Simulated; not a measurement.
# I2O8Rb2, a composed functional: a self-consistent calculation at fixed positions

Program: an electronic-structure code (development build), plane waves with its own PAW datasets. The cell is strained, with displaced atoms. It was generated, and needn't be a real material.

## Input

Lengths are in Å, energies in eV and positions fractional. Keys for the starting density, mixing and convergence are left out.

```yaml
crystal:
  lattice:
    - [-0.020075, 5.970774, 0.134596]
    - [5.961446, -0.020075, 0.01667]
    - [2.952323, 2.827087, -6.169774]
  atoms:
    - { symbol: I, position: [0.882997, 0.606839, 0.740918] }
    - { symbol: I, position: [0.125131, 0.370573, 0.24027] }
    - { symbol: O, position: [0.258864, 0.18557, 0.410505] }
    - { symbol: O, position: [0.670336, 0.326791, 0.890988] }
    - { symbol: O, position: [0.803161, 0.419171, 0.413967] }
    - { symbol: O, position: [0.910422, 0.776625, 0.89039] }
    - { symbol: O, position: [0.726859, 0.818017, 0.631914] }
    - { symbol: O, position: [0.318414, 0.658064, 0.096955] }
    - { symbol: O, position: [0.17888, 0.569856, 0.607022] }
    - { symbol: O, position: [0.102718, 0.232272, 0.079695] }
    - { symbol: Rb, position: [0.362317, 0.11864, 0.766368] }
    - { symbol: Rb, position: [0.613982, 0.861219, 0.251319] }
kpoints:
  mp_grid: { grid: [4, 4, 3], shift: [0.5, 0.5, 0.0] }
magnetization:
  spin_polarized: false
scf:
  occupations: { method: fermi_dirac }
  lower_state_search: "off"
hamiltonian:
  pseudopotentials: { kind: paw }
  xc: { exchange: { b88: 0.5, rpw86: 0.5 }, correlation: lda }
basis:
  ecutwfc: 420
```

## Result

- Free energy: -26506.1516 eV per cell, -2208.8460 eV per atom (its zero depends on the PAW datasets)
- Energy extrapolated to zero smearing: -26506.1515 eV per cell
- Valence electrons: 100
- k-points at the start of the run: 24
- Spin: not polarised

Electrons near each atom are the smooth valence density's integral over a sphere (radii in Å: I 1.40, O 0.95, Rb 1.40). The spheres may overlap, only waves up to 11 Å⁻¹ are summed, and the values aren't ionic charges.

| Atom | Electrons |
|---|---|
| I 1 | 17.01 |
| I 2 | 16.63 |
| O 3 | 5.76 |
| O 4 | 5.76 |
| O 5 | 5.54 |
| O 6 | 5.72 |
| O 7 | 5.85 |
| O 8 | 5.78 |
| O 9 | 5.76 |
| O 10 | 5.80 |
| Rb 11 | 7.49 |
| Rb 12 | 7.46 |

Long-wave Fourier components of the smooth valence density, as the integral over the cell of the density times exp(-iG·r), in electrons:

| h k l | d, Å | Re | Im |
|---|---|---|---|
| 0 0 1 | 6.240 | 1.22 | 3.05 |
| 1 0 0 | 5.482 | 17.5 | -1.51 |
| 0 1 0 | 5.392 | -20.1 | -1.48 |
| 0 1 1 | 5.367 | -16.3 | -1.10 |
| 1 0 1 | 5.288 | -19.2 | -0.40 |
| 1 -1 0 | 4.231 | 1.26 | 0.46 |
| 1 1 1 | 4.202 | -1.93 | 0.13 |
| 1 -1 -1 | 3.550 | -33.2 | 3.13 |
| 1 1 0 | 3.547 | -35.1 | -1.44 |
| 1 0 -1 | 3.489 | 17.8 | -3.33 |
| 1 -1 1 | 3.457 | 34.4 | 0.10 |
| 1 1 2 | 3.428 | 35.1 | 2.43 |
| 0 1 -1 | 3.421 | 17.4 | -0.21 |
| 0 1 2 | 3.402 | 17.9 | 0.04 |

This state isn't known to be the ground state.
